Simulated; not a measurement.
# V2Mo4Se8K2, r2SCAN: a self-consistent calculation at fixed positions

Program: an electronic-structure code (development build), plane waves with its own PAW datasets. The cell is a known structure type with other elements put in, at an estimated volume. It was generated, and needn't be a real material.

## Input

Lengths are in Å, energies in eV and positions fractional. Keys for the starting density, mixing and convergence are left out.

```yaml
crystal:
  lattice:
    - [-7.671059, 0.0, 0.0]
    - [0.0, 0.0, 5.631933]
    - [0.0, 9.352553, 2.815967]
  atoms:
    - { symbol: V, position: [0.75, 0.8595, 0.781] }
    - { symbol: V, position: [0.25, 0.6405, 0.219] }
    - { symbol: Mo, position: [0.75, 0.35993, 0.78214] }
    - { symbol: Mo, position: [0.25, 0.14207, 0.21786] }
    - { symbol: Mo, position: [0.5, 0.72943, 0.0] }
    - { symbol: Mo, position: [0.0, 0.72943, 0.0] }
    - { symbol: Se, position: [0.75, 0.99906, 0.99034] }
    - { symbol: Se, position: [0.25, 0.9894, 0.00966] }
    - { symbol: Se, position: [0.49807, 0.62325, 0.77642] }
    - { symbol: Se, position: [0.50193, 0.39967, 0.22358] }
    - { symbol: Se, position: [0.00193, 0.62325, 0.77642] }
    - { symbol: Se, position: [0.99807, 0.39967, 0.22358] }
    - { symbol: Se, position: [0.75, 0.19442, 0.57836] }
    - { symbol: Se, position: [0.25, 0.77278, 0.42164] }
    - { symbol: K, position: [0.75, 0.80635, 0.3683] }
    - { symbol: K, position: [0.25, 0.17465, 0.6317] }
kpoints:
  mp_grid: { grid: [3, 4, 2], shift: [0.0, 0.5, 0.5] }
magnetization:
  spin_polarized: false
scf:
  occupations: { method: fermi_dirac, width: 0.0276 }
  lower_state_search: "off"
hamiltonian:
  pseudopotentials: { kind: paw }
  xc: r2scan
basis:
  ecutwfc: 500
```

## Result

- Free energy: -72622.5970 eV per cell, -4538.9123 eV per atom (its zero depends on the PAW datasets)
- Energy extrapolated to zero smearing: -72622.5824 eV per cell
- Valence electrons: 228
- k-points at the start of the run: 8
- Spin: not polarised

Electrons near each atom are the smooth valence density's integral over a sphere (radii in Å: V 1.40, Mo 1.40, Se 1.40, K 1.40). The spheres may overlap, only waves up to 11 Å⁻¹ are summed, and the values aren't ionic charges.

| Atom | Electrons |
|---|---|
| V 1 | 12.70 |
| V 2 | 12.70 |
| Mo 3 | 12.82 |
| Mo 4 | 12.82 |
| Mo 5 | 12.82 |
| Mo 6 | 12.82 |
| Se 7 | 15.50 |
| Se 8 | 15.50 |
| Se 9 | 15.36 |
| Se 10 | 15.36 |
| Se 11 | 15.36 |
| Se 12 | 15.36 |
| Se 13 | 15.23 |
| Se 14 | 15.22 |
| K 15 | 7.79 |
| K 16 | 7.79 |

Long-wave Fourier components of the smooth valence density, as its integral over the cell times exp(-iG·r), in electrons:

| h k l | d, Å | Re | Im |
|---|---|---|---|
| 0 0 1 | 9.353 | 38.6 | 0.00 |
| 1 0 1 | 5.931 | -49.2 | 0.00 |
| 1 0 -1 | 5.931 | 49.2 | 0.00 |
| 0 1 0 | 5.393 | -5.27 | 27.3 |
| 0 1 1 | 5.393 | -5.27 | 27.3 |
| 0 0 2 | 4.676 | -28.3 | 0.00 |
| 1 1 0 | 4.412 | 14.7 | 1.92 |
| 1 1 1 | 4.412 | -14.7 | -1.92 |
| 1 -1 0 | 4.412 | -14.7 | 1.92 |
| 1 -1 -1 | 4.412 | 14.7 | -1.92 |
| 0 1 2 | 4.179 | 20.3 | 16.2 |
| 0 1 -1 | 4.179 | 20.3 | 16.2 |
| 1 0 2 | 3.993 | -9.21 | 0.00 |
| 1 0 -2 | 3.993 | 9.21 | 0.00 |

This state isn't known to be the ground state.
